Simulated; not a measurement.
# LuO6RuBa2, PBEsol: a self-consistent calculation at fixed positions

Program: an electronic-structure code (development build), plane waves with its own PAW datasets. The cell is strained, with displaced atoms. It was generated, and needn't be a real material.

## Input

Lengths are in Å, energies in eV and positions fractional. Keys for the starting density, mixing and convergence are left out.

```yaml
crystal:
  lattice:
    - [0.032511, 4.225629, 4.096185]
    - [4.217552, 0.02423, 4.104467]
    - [4.160268, 4.176627, 0.081513]
  atoms:
    - { symbol: Lu, position: [0.955951, 0.024108, 0.038459] }
    - { symbol: O, position: [0.735404, 0.261739, 0.271592] }
    - { symbol: O, position: [0.258417, 0.755615, 0.229235] }
    - { symbol: O, position: [0.238135, 0.736946, 0.795713] }
    - { symbol: O, position: [0.748108, 0.272392, 0.67583] }
    - { symbol: O, position: [0.29878, 0.271376, 0.688727] }
    - { symbol: O, position: [0.735162, 0.705425, 0.292435] }
    - { symbol: Ru, position: [0.471138, 0.506166, 0.515765] }
    - { symbol: Ba, position: [0.257172, 0.229249, 0.270332] }
    - { symbol: Ba, position: [0.701528, 0.762746, 0.781467] }
kpoints:
  mp_grid: { grid: [4, 4, 4], shift: [0.5, 0.0, 0.5] }
magnetization:
  spin_polarized: false
scf:
  occupations: { method: gaussian, width: 0.0875 }
  lower_state_search: "off"
hamiltonian:
  pseudopotentials: { kind: paw }
  xc: pbesol
basis:
  ecutwfc: 420
```

## Result

- Free energy: -35525.4281 eV per cell, -3552.5428 eV per atom (its zero depends on the PAW datasets)
- Energy extrapolated to zero smearing: -35525.4114 eV per cell
- Valence electrons: 97
- k-points at the start of the run: 32
- Spin: not polarised

Electrons near each atom are the smooth valence density's integral over a sphere (radii in Å: Lu 1.40, O 0.95, Ru 1.40, Ba 1.40). The spheres may overlap, only waves up to 11 Å⁻¹ are summed, and the values aren't ionic charges.

| Atom | Electrons |
|---|---|
| Lu 1 | 23.40 |
| O 2 | 5.72 |
| O 3 | 5.66 |
| O 4 | 5.60 |
| O 5 | 5.68 |
| O 6 | 5.84 |
| O 7 | 5.69 |
| Ru 8 | 16.45 |
| Ba 9 | 7.40 |
| Ba 10 | 7.41 |

Long-wave Fourier components of the smooth valence density, as its integral over the cell times exp(-iG·r), in electrons:

| h k l | d, Å | Re | Im |
|---|---|---|---|
| 1 1 1 | 4.834 | 6.30 | -3.25 |
| 0 1 0 | 4.795 | 5.83 | -2.60 |
| 1 0 0 | 4.782 | 3.05 | 3.43 |
| 0 0 1 | 4.707 | 3.90 | -4.82 |
| 1 0 1 | 4.189 | 31.8 | -2.64 |
| 0 1 1 | 4.172 | 29.6 | -2.10 |
| 1 1 0 | 4.058 | 32.1 | 2.60 |
| 1 -1 0 | 2.965 | 22.0 | 6.94 |
| 1 1 2 | 2.947 | 24.4 | -7.96 |
| 1 2 1 | 2.941 | 23.8 | -3.26 |
| 2 1 1 | 2.941 | 24.1 | 4.44 |
| 0 1 -1 | 2.889 | 25.1 | 8.24 |
| 1 0 -1 | 2.878 | 21.7 | 8.65 |
| 2 1 2 | 2.531 | 10.2 | -1.22 |

This state isn't known to be the ground state.
